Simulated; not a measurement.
# Na2BiGeAl2, PBEsol: a self-consistent calculation at fixed positions

Program: an electronic-structure code (development build), plane waves with its own PAW datasets. The cell is a crystal's, with a point defect. It was generated, and needn't be a real material.

## Input

Lengths are in Å, energies in eV and positions fractional. Keys for the starting density, mixing and convergence are left out.

```yaml
crystal:
  lattice:
    - [4.322375, -0.013243, -0.031519]
    - [-0.013243, 4.269002, -0.078494]
    - [-0.056219, -0.140004, 7.516541]
  atoms:
    - { symbol: Na, position: [0.23172, 0.273018, 0.638384] }
    - { symbol: Na, position: [0.726384, 0.779856, 0.388425] }
    - { symbol: Bi, position: [0.245055, 0.189892, 0.244123] }
    - { symbol: Ge, position: [0.786718, 0.73044, 0.761843] }
    - { symbol: Al, position: [0.785696, 0.321919, 0.984388] }
    - { symbol: Al, position: [0.294671, 0.744256, 0.00376] }
kpoints:
  mp_grid: { grid: [4, 4, 3], shift: [0.0, 0.0, 0.0] }
magnetization:
  spin_polarized: false
scf:
  occupations: { method: fermi_dirac }
  lower_state_search: "off"
hamiltonian:
  pseudopotentials: { kind: paw }
  xc: pbesol
basis:
  ecutwfc: 420
```

## Result

- Free energy: -20496.0666 eV per cell, -3416.0111 eV per atom (its zero depends on the PAW datasets)
- Energy extrapolated to zero smearing: -20496.0170 eV per cell
- Valence electrons: 53
- k-points at the start of the run: 26
- Spin: not polarised

Electrons near each atom are the smooth valence density's integral over a sphere (radii in Å: Na 1.40, Bi 1.40, Ge 1.40, Al 1.40). The spheres may overlap, only waves up to 11 Å⁻¹ are summed, and the values aren't ionic charges.

| Atom | Electrons |
|---|---|
| Na 1 | 8.31 |
| Na 2 | 8.34 |
| Bi 3 | 13.07 |
| Ge 4 | 12.92 |
| Al 5 | 2.01 |
| Al 6 | 2.01 |

Long-wave Fourier components of the smooth valence density, as its integral over the cell times exp(-iG·r), in electrons:

| h k l | d, Å | Re | Im |
|---|---|---|---|
| 0 0 1 | 7.512 | -5.69 | 0.87 |
| 1 0 0 | 4.322 | 2.67 | 0.45 |
| 0 1 0 | 4.267 | 2.22 | 1.54 |
| 1 0 -1 | 3.771 | 10.8 | -3.93 |
| 0 1 -1 | 3.771 | 8.94 | 6.46 |
| 0 0 2 | 3.756 | -18.6 | 1.05 |
| 1 0 1 | 3.722 | -9.91 | 3.15 |
| 0 1 1 | 3.652 | -10.3 | -6.77 |
| 1 -1 0 | 3.046 | 28.5 | -2.17 |
| 1 1 0 | 3.026 | -29.4 | -2.10 |
| 0 1 -2 | 2.873 | 13.0 | -1.70 |
| 1 0 -2 | 2.856 | 12.1 | 1.94 |
| 1 1 -1 | 2.844 | 12.7 | 2.57 |
| 1 -1 1 | 2.839 | -7.67 | -0.41 |

This state isn't known to be the ground state.
